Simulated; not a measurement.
# Te8Os4, a composed functional: a self-consistent calculation at fixed positions

Program: an electronic-structure code (development build), plane waves with its own PAW datasets. The cell matches entry 8104490 of the Crystallography Open Database, at 0.997 times its volume per atom.

## Input

Lengths are in Å, energies in eV and positions fractional. Keys for the starting density, mixing and convergence are left out.

```yaml
crystal:
  lattice:
    - [6.39088068, 0.0, 0.0]
    - [0.0, 6.39088068, 0.0]
    - [0.0, 0.0, 6.39088068]
  atoms:
    - { symbol: Te, position: [0.3729, 0.3729, 0.3729] }
    - { symbol: Te, position: [0.1271, 0.6271, 0.8729] }
    - { symbol: Te, position: [0.8729, 0.1271, 0.6271] }
    - { symbol: Te, position: [0.6271, 0.8729, 0.1271] }
    - { symbol: Te, position: [0.6271, 0.6271, 0.6271] }
    - { symbol: Te, position: [0.8729, 0.3729, 0.1271] }
    - { symbol: Te, position: [0.1271, 0.8729, 0.3729] }
    - { symbol: Te, position: [0.3729, 0.1271, 0.8729] }
    - { symbol: Os, position: [0.0, 0.0, 0.0] }
    - { symbol: Os, position: [0.5, 0.0, 0.5] }
    - { symbol: Os, position: [0.5, 0.5, 0.0] }
    - { symbol: Os, position: [0.0, 0.5, 0.5] }
kpoints:
  mp_grid: { grid: [3, 3, 3], shift: [0.5, 0.5, 0.5] }
magnetization:
  spin_polarized: false
scf:
  occupations: { method: fermi_dirac }
  lower_state_search: "off"
hamiltonian:
  pseudopotentials: { kind: paw }
  xc: { exchange: { slater: 0.62, rpbe: 0.38 }, correlation: vwn5 }
basis:
  ecutwfc: 420
```

## Result

- Free energy: -100329.7545 eV per cell, -8360.8129 eV per atom (its zero depends on the PAW datasets)
- Energy extrapolated to zero smearing: -100329.7456 eV per cell
- Valence electrons: 192
- k-points at the start of the run: 4
- Spin: not polarised

Electrons near each atom are the smooth valence density's integral over a sphere (radii in Å: Te 1.40, Os 1.40). The spheres may overlap, only waves up to 11 Å⁻¹ are summed, and the values aren't ionic charges.

| Atom | Electrons |
|---|---|
| Te 1 | 14.30 |
| Te 2 | 14.30 |
| Te 3 | 14.30 |
| Te 4 | 14.30 |
| Te 5 | 14.30 |
| Te 6 | 14.30 |
| Te 7 | 14.30 |
| Te 8 | 14.30 |
| Os 9 | 15.06 |
| Os 10 | 15.06 |
| Os 11 | 15.06 |
| Os 12 | 15.06 |

Long-wave Fourier components of the smooth valence density, as its integral over the cell times exp(-iG·r), in electrons:

| h k l | d, Å | Re | Im |
|---|---|---|---|
| 1 1 1 | 3.690 | 14.1 | 0.00 |
| 1 1 -1 | 3.690 | 14.1 | 0.00 |
| 1 -1 1 | 3.690 | 14.1 | 0.00 |
| 1 -1 -1 | 3.690 | 14.1 | 0.00 |
| 0 0 2 | 3.195 | 37.0 | 0.00 |
| 0 2 0 | 3.195 | 37.0 | 0.00 |
| 2 0 0 | 3.195 | 37.0 | 0.00 |
| 0 2 1 | 2.858 | 51.3 | 0.00 |
| 0 2 -1 | 2.858 | -51.3 | 0.00 |
| 1 0 2 | 2.858 | 51.3 | 0.00 |
| 1 0 -2 | 2.858 | -51.3 | 0.00 |
| 2 1 0 | 2.858 | 51.3 | 0.00 |
| 2 -1 0 | 2.858 | -51.3 | 0.00 |
| 1 1 2 | 2.609 | -32.9 | 0.00 |

This state isn't known to be the ground state.
